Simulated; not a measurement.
# NW, a composed functional: a self-consistent calculation at fixed positions

Program: an electronic-structure code (development build), plane waves with its own PAW datasets. The cell matches entry 1539264 of the Crystallography Open Database, at 0.984 times its volume per atom.

## Input

Lengths are in Å, energies in eV and positions fractional. Keys for the starting density, mixing and convergence are left out.

```yaml
crystal:
  lattice:
    - [2.87436927, 0.0, 0.0]
    - [-1.43718464, 2.48927341, 0.0]
    - [0.0, 0.0, 2.81469378]
  atoms:
    - { symbol: "N", position: [0.0, 0.0, 0.0] }
    - { symbol: W, position: [0.3333, 0.6667, 0.5] }
kpoints:
  mp_grid: { grid: [7, 7, 6], shift: [0.0, 0.0, 0.0] }
magnetization:
  spin_polarized: false
scf:
  occupations: { method: fermi_dirac }
  lower_state_search: "off"
hamiltonian:
  pseudopotentials: { kind: paw }
  xc: { exchange: { rpbe: 0.15, slater: 0.85 }, correlation: pbesol }
basis:
  ecutwfc: 420
```

## Result

- Free energy: -10483.6986 eV per cell, -5241.8493 eV per atom (its zero depends on the PAW datasets)
- Energy extrapolated to zero smearing: -10483.6772 eV per cell
- Valence electrons: 19
- k-points at the start of the run: 64
- Spin: not polarised

Electrons near each atom are the smooth valence density's integral over a sphere (radii in Å: N 1.02, W 1.40). The spheres may overlap, only waves up to 11 Å⁻¹ are summed, and the values aren't ionic charges.

| Atom | Electrons |
|---|---|
| N 1 | 5.05 |
| W 2 | 13.05 |

Long-wave Fourier components of the smooth valence density, as its integral over the cell times exp(-iG·r), in electrons:

| h k l | d, Å | Re | Im |
|---|---|---|---|
| 0 0 1 | 2.815 | -3.74 | 0.00 |
| 1 -1 0 | 2.489 | -0.12 | 4.91 |
| 0 1 0 | 2.489 | -0.11 | 4.91 |
| 1 0 0 | 2.489 | -0.11 | -4.91 |
| 1 -1 1 | 1.865 | 3.47 | -2.88 |
| 1 -1 -1 | 1.865 | 3.47 | -2.88 |
| 0 1 1 | 1.865 | 3.47 | -2.88 |
| 0 1 -1 | 1.865 | 3.47 | -2.88 |
| 1 0 1 | 1.865 | 3.47 | 2.88 |
| 1 0 -1 | 1.865 | 3.47 | 2.88 |
| 1 -2 0 | 1.437 | 2.44 | 0.00 |
| 2 -1 0 | 1.437 | 2.44 | 0.00 |
| 1 1 0 | 1.437 | 2.44 | 0.00 |
| 0 0 2 | 1.407 | 2.36 | 0.00 |

This state isn't known to be the ground state.
